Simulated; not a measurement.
# SiC, r2SCAN: a self-consistent calculation at fixed positions

Program: an electronic-structure code (development build), plane waves with its own PAW datasets. The cell matches entry 1011031 of the Crystallography Open Database, at 1.001 times its volume per atom.

## Input

Lengths are in Å, energies in eV and positions fractional. Keys for the starting density, mixing and convergence are left out.

```yaml
crystal:
  lattice:
    - [0.0, 2.179551, 2.179551]
    - [2.179551, 0.0, 2.179551]
    - [2.179551, 2.179551, 0.0]
  atoms:
    - { symbol: Si, position: [0.0, 0.0, 0.0] }
    - { symbol: C, position: [0.25, 0.25, 0.25] }
kpoints:
  mp_grid: { grid: [7, 7, 7], shift: [0.0, 0.0, 0.0] }
magnetization:
  spin_polarized: false
scf:
  occupations: { method: fermi_dirac, width: 0.0822 }
  lower_state_search: "off"
hamiltonian:
  pseudopotentials: { kind: paw }
  xc: r2scan
basis:
  ecutwfc: 500
```

## Result

- Free energy: -891.3309 eV per cell, -445.6654 eV per atom (its zero depends on the PAW datasets)
- Energy extrapolated to zero smearing: -891.3309 eV per cell
- Valence electrons: 8
- k-points at the start of the run: 20
- Spin: not polarised

Electrons near each atom are the smooth valence density's integral over a sphere (radii in Å: Si 1.40, C 1.06). The spheres may overlap, only waves up to 11 Å⁻¹ are summed, and the values aren't ionic charges.

| Atom | Electrons |
|---|---|
| Si 1 | 4.52 |
| C 2 | 4.29 |

Long-wave Fourier components of the smooth valence density, as its integral over the cell times exp(-iG·r), in electrons:

| h k l | d, Å | Re | Im |
|---|---|---|---|
| 0 0 1 | 2.517 | 0.55 | -2.09 |
| 0 1 0 | 2.517 | 0.55 | -2.09 |
| 1 0 0 | 2.517 | 0.55 | -2.09 |
| 1 1 1 | 2.517 | 0.55 | 2.09 |
| 0 1 1 | 2.180 | -1.32 | 0.00 |
| 1 0 1 | 2.180 | -1.32 | 0.00 |
| 1 1 0 | 2.180 | -1.32 | 0.00 |
| 0 1 -1 | 1.541 | 0.32 | 0.00 |
| 1 0 -1 | 1.541 | 0.32 | 0.00 |
| 1 1 2 | 1.541 | 0.32 | 0.00 |
| 1 2 1 | 1.541 | 0.32 | 0.00 |
| 1 -1 0 | 1.541 | 0.32 | 0.00 |
| 2 1 1 | 1.541 | 0.32 | 0.00 |
| 0 1 2 | 1.314 | -0.20 | 0.14 |

This state isn't known to be the ground state.
